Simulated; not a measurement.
# Se8Cu4Sm4, PBE: a self-consistent calculation at fixed positions

Program: an electronic-structure code (development build), plane waves with its own PAW datasets. The cell is disordered. It was generated, and needn't be a real material.

## Input

Lengths are in Å, energies in eV and positions fractional. Keys for the starting density, mixing and convergence are left out.

```yaml
crystal:
  lattice:
    - [6.661576, -0.098474, 0.197551]
    - [-0.23315, 8.561062, 0.289717]
    - [0.723263, 0.006174, 6.483102]
  atoms:
    - { symbol: Se, position: [0.648765, 0.932782, 0.714749] }
    - { symbol: Se, position: [0.298301, 0.943318, 0.131202] }
    - { symbol: Se, position: [0.290641, 0.236867, 0.224116] }
    - { symbol: Se, position: [0.066446, 0.111199, 0.909988] }
    - { symbol: Cu, position: [0.798703, 0.680199, 0.859286] }
    - { symbol: Cu, position: [0.804663, 0.328141, 0.143188] }
    - { symbol: Cu, position: [0.059485, 0.893318, 0.638419] }
    - { symbol: Cu, position: [0.683796, 0.031668, 0.081494] }
    - { symbol: Sm, position: [0.513248, 0.263029, 0.784254] }
    - { symbol: Sm, position: [0.805766, 0.744322, 0.325169] }
    - { symbol: Sm, position: [0.378033, 0.646627, 0.69086] }
    - { symbol: Sm, position: [0.992259, 0.407283, 0.539755] }
    - { symbol: Se, position: [0.223495, 0.64895, 0.14855] }
    - { symbol: Se, position: [0.403996, 0.032432, 0.470617] }
    - { symbol: Se, position: [0.84188, 0.093279, 0.41393] }
    - { symbol: Se, position: [0.490213, 0.486949, 0.28374] }
kpoints:
  mp_grid: { grid: [3, 2, 3], shift: [0.5, 0.5, 0.5] }
magnetization:
  spin_polarized: false
scf:
  occupations: { method: fermi_dirac }
  lower_state_search: "off"
hamiltonian:
  pseudopotentials: { kind: paw }
  xc: pbe
basis:
  ecutwfc: 420
```

## Result

- Free energy: -103214.9433 eV per cell, -6450.9340 eV per atom (its zero depends on the PAW datasets)
- Energy extrapolated to zero smearing: -103213.2672 eV per cell
- Valence electrons: 268
- k-points at the start of the run: 9
- Spin: not polarised

Electrons near each atom are the smooth valence density's integral over a sphere (radii in Å: Se 1.40, Cu 1.40, Sm 1.40). The spheres may overlap, only waves up to 11 Å⁻¹ are summed, and the values aren't ionic charges.

| Atom | Electrons |
|---|---|
| Se 1 | 15.16 |
| Se 2 | 15.05 |
| Se 3 | 15.06 |
| Se 4 | 14.91 |
| Cu 5 | 18.21 |
| Cu 6 | 18.23 |
| Cu 7 | 18.35 |
| Cu 8 | 18.42 |
| Sm 9 | 13.71 |
| Sm 10 | 13.73 |
| Sm 11 | 13.71 |
| Sm 12 | 13.68 |
| Se 13 | 15.04 |
| Se 14 | 15.09 |
| Se 15 | 15.08 |
| Se 16 | 15.06 |

Long-wave Fourier components of the smooth valence density, as its integral over the cell times exp(-iG·r), in electrons:

| h k l | d, Å | Re | Im |
|---|---|---|---|
| 0 1 0 | 8.556 | 37.4 | -2.01 |
| 1 0 0 | 6.592 | -3.76 | 15.3 |
| 0 0 1 | 6.454 | 5.21 | -17.1 |
| 1 -1 0 | 5.342 | 0.50 | -1.87 |
| 0 1 1 | 5.248 | -26.4 | 5.27 |
| 1 1 0 | 5.110 | 4.13 | 8.51 |
| 0 1 -1 | 5.062 | 24.6 | -17.8 |
| 1 0 1 | 4.978 | -12.7 | 16.3 |
| 1 0 -1 | 4.316 | 3.65 | -1.76 |
| 1 -1 1 | 4.313 | -1.00 | 12.7 |
| 1 1 1 | 4.292 | -1.16 | -11.7 |
| 0 2 0 | 4.278 | 11.9 | -13.1 |
| 1 -1 -1 | 3.942 | -7.38 | -19.4 |
| 1 1 -1 | 3.771 | 6.49 | 3.86 |

This state isn't known to be the ground state.
